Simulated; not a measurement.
# S4Tl2Co4, r2SCAN: a self-consistent calculation at fixed positions

Program: an electronic-structure code (development build), plane waves with its own PAW datasets. The cell is disordered. It was generated, and needn't be a real material.

## Input

Lengths are in Å, energies in eV and positions fractional. Keys for the starting density, mixing and convergence are left out.

```yaml
crystal:
  lattice:
    - [6.082024, -0.195527, 0.280163]
    - [-0.571397, 5.96876, -0.774209]
    - [-1.056258, 0.305897, 5.603641]
  atoms:
    - { symbol: S, position: [0.52867, 0.047087, 0.013384] }
    - { symbol: S, position: [0.075917, 0.41451, 0.386236] }
    - { symbol: S, position: [0.67825, 0.273954, 0.401392] }
    - { symbol: S, position: [0.480516, 0.737665, 0.635596] }
    - { symbol: Tl, position: [0.707805, 0.488887, 0.975906] }
    - { symbol: Tl, position: [0.903249, 0.910935, 0.300761] }
    - { symbol: Co, position: [0.344564, 0.674839, 0.166971] }
    - { symbol: Co, position: [0.323213, 0.127862, 0.590156] }
    - { symbol: Co, position: [0.063702, 0.717971, 0.742426] }
    - { symbol: Co, position: [0.037517, 0.184306, 0.922538] }
kpoints:
  mp_grid: { grid: [3, 3, 3], shift: [0.0, 0.5, 0.0] }
magnetization:
  spin_polarized: false
scf:
  occupations: { method: fermi_dirac }
  lower_state_search: "off"
hamiltonian:
  pseudopotentials: { kind: paw }
  xc: r2scan
basis:
  ecutwfc: 500
```

## Result

- Free energy: -47055.6995 eV per cell, -4705.5699 eV per atom (its zero depends on the PAW datasets)
- Energy extrapolated to zero smearing: -47055.3866 eV per cell
- Valence electrons: 118
- k-points at the start of the run: 14
- Spin: not polarised

Electrons near each atom are the smooth valence density's integral over a sphere (radii in Å: S 1.32, Tl 1.40, Co 1.39). The spheres may overlap, only waves up to 11 Å⁻¹ are summed, and the values aren't ionic charges.

| Atom | Electrons |
|---|---|
| S 1 | 5.12 |
| S 2 | 5.15 |
| S 3 | 5.18 |
| S 4 | 5.09 |
| Tl 5 | 11.27 |
| Tl 6 | 11.24 |
| Co 7 | 16.00 |
| Co 8 | 16.06 |
| Co 9 | 15.99 |
| Co 10 | 15.89 |

Long-wave Fourier components of the smooth valence density, as the integral over the cell of the density times exp(-iG·r), in electrons:

| h k l | d, Å | Re | Im |
|---|---|---|---|
| 0 1 0 | 5.976 | 4.61 | 4.83 |
| 1 0 0 | 5.970 | 12.5 | -17.6 |
| 0 0 1 | 5.637 | 8.83 | 6.42 |
| 1 -1 0 | 4.558 | -0.04 | -5.45 |
| 1 0 -1 | 4.445 | -3.04 | -2.86 |
| 0 1 -1 | 4.264 | -17.9 | -2.53 |
| 0 1 1 | 3.955 | -3.93 | 5.80 |
| 1 1 0 | 3.953 | 9.51 | -7.27 |
| 1 0 1 | 3.822 | 14.3 | 20.4 |
| 1 -1 -1 | 3.648 | -23.3 | 15.9 |
| 1 1 -1 | 3.491 | 12.9 | -0.34 |
| 1 -1 1 | 3.449 | 22.6 | 15.4 |
| 1 1 1 | 3.031 | 20.5 | -30.5 |
| 0 2 0 | 2.988 | -19.5 | -28.5 |

This state isn't known to be the ground state. Spin polarisation was switched off, and a magnetic state may lie much lower.
